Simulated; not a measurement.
# NEr3In, a composed functional: a self-consistent calculation at fixed positions

Program: an electronic-structure code (development build), plane waves with its own PAW datasets. The cell is strained, with displaced atoms. It was generated, and needn't be a real material.

## Input

Lengths are in Å, energies in eV and positions fractional. Keys for the starting density, mixing and convergence are left out.

```yaml
crystal:
  lattice:
    - [4.733875, 0.117615, 0.014176]
    - [0.117615, 4.81671, 0.03626]
    - [0.014176, 0.03626, 4.833538]
  atoms:
    - { symbol: "N", position: [0.496197, 0.540767, 0.49632] }
    - { symbol: Er, position: [0.544621, 0.475748, 0.026653] }
    - { symbol: Er, position: [0.990971, 0.468714, 0.501771] }
    - { symbol: Er, position: [0.473147, 0.034299, 0.493935] }
    - { symbol: In, position: [0.989871, 0.012637, 0.012746] }
kpoints:
  mp_grid: { grid: [4, 4, 4], shift: [0.5, 0.0, 0.5] }
magnetization:
  spin_polarized: false
scf:
  occupations: { method: fermi_dirac }
  lower_state_search: "off"
hamiltonian:
  pseudopotentials: { kind: paw }
  xc:
    exchange: { pbe: { weight: 1.0, kappa: 1.154, mu: 0.2191 } }
    correlation: lyp
basis:
  ecutwfc: 420
```

## Result

- Free energy: -42236.4945 eV per cell, -8447.2989 eV per atom (its zero depends on the PAW datasets)
- Energy extrapolated to zero smearing: -42235.7208 eV per cell
- Valence electrons: 84
- k-points at the start of the run: 32
- Spin: not polarised

Electrons near each atom are the smooth valence density's integral over a sphere (radii in Å: N 1.02, Er 1.40, In 1.40). The spheres may overlap, only waves up to 11 Å⁻¹ are summed, and the values aren't ionic charges.

| Atom | Electrons |
|---|---|
| N 1 | 4.87 |
| Er 2 | 20.14 |
| Er 3 | 20.14 |
| Er 4 | 20.12 |
| In 5 | 11.62 |

Long-wave Fourier components of the smooth valence density, as its integral over the cell times exp(-iG·r), in electrons:

| h k l | d, Å | Re | Im |
|---|---|---|---|
| 0 0 1 | 4.833 | -12.6 | -4.50 |
| 0 1 0 | 4.812 | -12.1 | -9.96 |
| 1 0 0 | 4.729 | -11.3 | 3.56 |
| 1 1 0 | 3.459 | -3.07 | -6.28 |
| 0 1 1 | 3.436 | -3.62 | 3.69 |
| 1 0 1 | 3.389 | -2.14 | 9.34 |
| 0 1 -1 | 3.385 | -2.56 | 1.16 |
| 1 0 -1 | 3.371 | -3.47 | 3.93 |
| 1 -1 0 | 3.293 | -3.78 | -7.84 |
| 1 1 1 | 2.833 | 44.8 | -0.82 |
| 1 1 -1 | 2.794 | 44.9 | 4.30 |
| 1 -1 -1 | 2.729 | 43.1 | 0.01 |
| 1 -1 1 | 2.713 | 40.8 | -4.68 |
| 0 0 2 | 2.417 | 45.3 | -4.20 |

This state isn't known to be the ground state.
